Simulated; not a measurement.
# SrVO3, PBE: a self-consistent calculation at fixed positions

Program: an electronic-structure code (development build), plane waves with its own PAW datasets. The cell is strained, with displaced atoms. It was generated, and needn't be a real material.

## Input

Lengths are in Å, energies in eV and positions fractional. Keys for the starting density, mixing and convergence are left out.

```yaml
crystal:
  lattice:
    - [3.79283, -0.054601, -0.014629]
    - [-0.054601, 3.855296, 0.108057]
    - [-0.014629, 0.108057, 3.791729]
  atoms:
    - { symbol: Sr, position: [0.478796, 0.47464, 0.519837] }
    - { symbol: V, position: [0.017944, 0.015623, 0.986619] }
    - { symbol: O, position: [0.498456, 0.005674, 0.978084] }
    - { symbol: O, position: [0.060985, 0.486147, 0.011112] }
    - { symbol: O, position: [0.990702, 0.95599, 0.483599] }
kpoints:
  mp_grid: { grid: [5, 5, 5], shift: [0.0, 0.5, 0.5] }
magnetization:
  spin_polarized: false
scf:
  occupations: { method: fermi_dirac }
  lower_state_search: "off"
hamiltonian:
  pseudopotentials: { kind: paw }
  xc: pbe
basis:
  ecutwfc: 420
```

## Result

- Free energy: -8164.6408 eV per cell, -1632.9282 eV per atom (its zero depends on the PAW datasets)
- Energy extrapolated to zero smearing: -8164.6055 eV per cell
- Valence electrons: 41
- k-points at the start of the run: 63
- Spin: not polarised

Electrons near each atom are the smooth valence density's integral over a sphere (radii in Å: Sr 1.40, V 1.40, O 0.95). The spheres may overlap, only waves up to 11 Å⁻¹ are summed, and the values aren't ionic charges.

| Atom | Electrons |
|---|---|
| Sr 1 | 8.17 |
| V 2 | 13.73 |
| O 3 | 5.77 |
| O 4 | 5.76 |
| O 5 | 5.75 |

Long-wave Fourier components of the smooth valence density, as its integral over the cell times exp(-iG·r), in electrons:

| h k l | d, Å | Re | Im |
|---|---|---|---|
| 0 1 0 | 3.849 | 8.49 | -1.14 |
| 1 0 0 | 3.792 | 8.21 | -3.52 |
| 0 0 1 | 3.787 | 8.58 | 1.36 |
| 0 1 1 | 2.779 | 7.99 | -1.22 |
| 1 -1 0 | 2.740 | 7.94 | 0.61 |
| 1 0 -1 | 2.688 | 6.97 | -1.02 |
| 1 0 1 | 2.671 | 7.04 | -3.30 |
| 1 1 0 | 2.664 | 6.95 | 2.24 |
| 0 1 -1 | 2.627 | 6.98 | -2.34 |
| 1 -1 -1 | 2.269 | -6.79 | 1.92 |
| 1 1 1 | 2.215 | -6.40 | -1.93 |
| 1 -1 1 | 2.174 | -6.17 | 2.37 |
| 1 1 -1 | 2.144 | -6.40 | -2.36 |
| 0 2 0 | 1.925 | 15.4 | 1.39 |

This state isn't known to be the ground state.
